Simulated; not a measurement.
# Re2Ce2O8, r2SCAN: a self-consistent calculation at fixed positions

Program: an electronic-structure code (development build), plane waves with its own PAW datasets. The cell is a known structure type with other elements put in, then strained and with its atoms displaced. It was generated, and needn't be a real material.

## Input

Lengths are in Å, energies in eV and positions fractional. Keys for the starting density, mixing and convergence are left out.

```yaml
crystal:
  lattice:
    - [-0.047578, 5.846264, -0.071897]
    - [5.698398, -0.047578, -0.071946]
    - [2.904376, 2.978255, -6.508956]
  atoms:
    - { symbol: Re, position: [0.384493, 0.123727, 0.749565] }
    - { symbol: Re, position: [0.632, 0.875525, 0.248802] }
    - { symbol: Ce, position: [0.113788, 0.374241, 0.250739] }
    - { symbol: Ce, position: [0.872952, 0.630809, 0.745694] }
    - { symbol: O, position: [0.430707, 0.264498, 0.918295] }
    - { symbol: O, position: [0.759303, 0.65758, 0.426984] }
    - { symbol: O, position: [0.166756, 0.798383, 0.920775] }
    - { symbol: O, position: [0.312906, 0.925208, 0.416225] }
    - { symbol: O, position: [0.572238, 0.728075, 0.087125] }
    - { symbol: O, position: [0.226738, 0.336848, 0.583956] }
    - { symbol: O, position: [0.838986, 0.187721, 0.086585] }
    - { symbol: O, position: [0.691397, 0.083021, 0.580375] }
kpoints:
  mp_grid: { grid: [4, 4, 3], shift: [0.0, 0.0, 0.0] }
magnetization:
  spin_polarized: false
scf:
  occupations: { method: fermi_dirac }
  lower_state_search: standard
hamiltonian:
  pseudopotentials: { kind: paw }
  xc: r2scan
basis:
  ecutwfc: 500
```

## Result

- Free energy: -39492.6193 eV per cell, -3291.0516 eV per atom (its zero depends on the PAW datasets)
- Energy extrapolated to zero smearing: -39492.1837 eV per cell
- Valence electrons: 102
- k-points at the start of the run: 26
- Spin: not polarised

Electrons near each atom are the smooth valence density's integral over a sphere (radii in Å: Re 1.40, Ce 1.40, O 0.95). The spheres may overlap, only waves up to 11 Å⁻¹ are summed, and the values aren't ionic charges.

| Atom | Electrons |
|---|---|
| Re 1 | 14.30 |
| Re 2 | 14.42 |
| Ce 3 | 9.07 |
| Ce 4 | 9.06 |
| O 5 | 5.67 |
| O 6 | 5.67 |
| O 7 | 5.67 |
| O 8 | 5.64 |
| O 9 | 5.66 |
| O 10 | 5.62 |
| O 11 | 5.73 |
| O 12 | 5.71 |

Long-wave Fourier components of the smooth valence density, as its integral over the cell times exp(-iG·r), in electrons:

| h k l | d, Å | Re | Im |
|---|---|---|---|
| 0 0 1 | 6.434 | -0.50 | -0.15 |
| 1 0 1 | 5.372 | 11.2 | -1.56 |
| 1 0 0 | 5.272 | -12.2 | 1.39 |
| 0 1 1 | 5.258 | 11.3 | 0.12 |
| 0 1 0 | 5.161 | 11.7 | 0.02 |
| 1 -1 0 | 4.114 | -1.23 | 0.34 |
| 1 1 1 | 4.045 | -0.70 | 0.39 |
| 1 0 2 | 3.500 | 12.6 | -1.44 |
| 1 1 2 | 3.480 | 30.8 | -0.17 |
| 0 1 2 | 3.469 | -12.5 | 0.37 |
| 1 -1 -1 | 3.467 | -32.5 | 0.66 |
| 1 -1 1 | 3.465 | 30.3 | -0.26 |
| 1 0 -1 | 3.418 | -12.5 | 0.26 |
| 0 1 -1 | 3.386 | -12.0 | 0.51 |

This state isn't known to be the ground state.
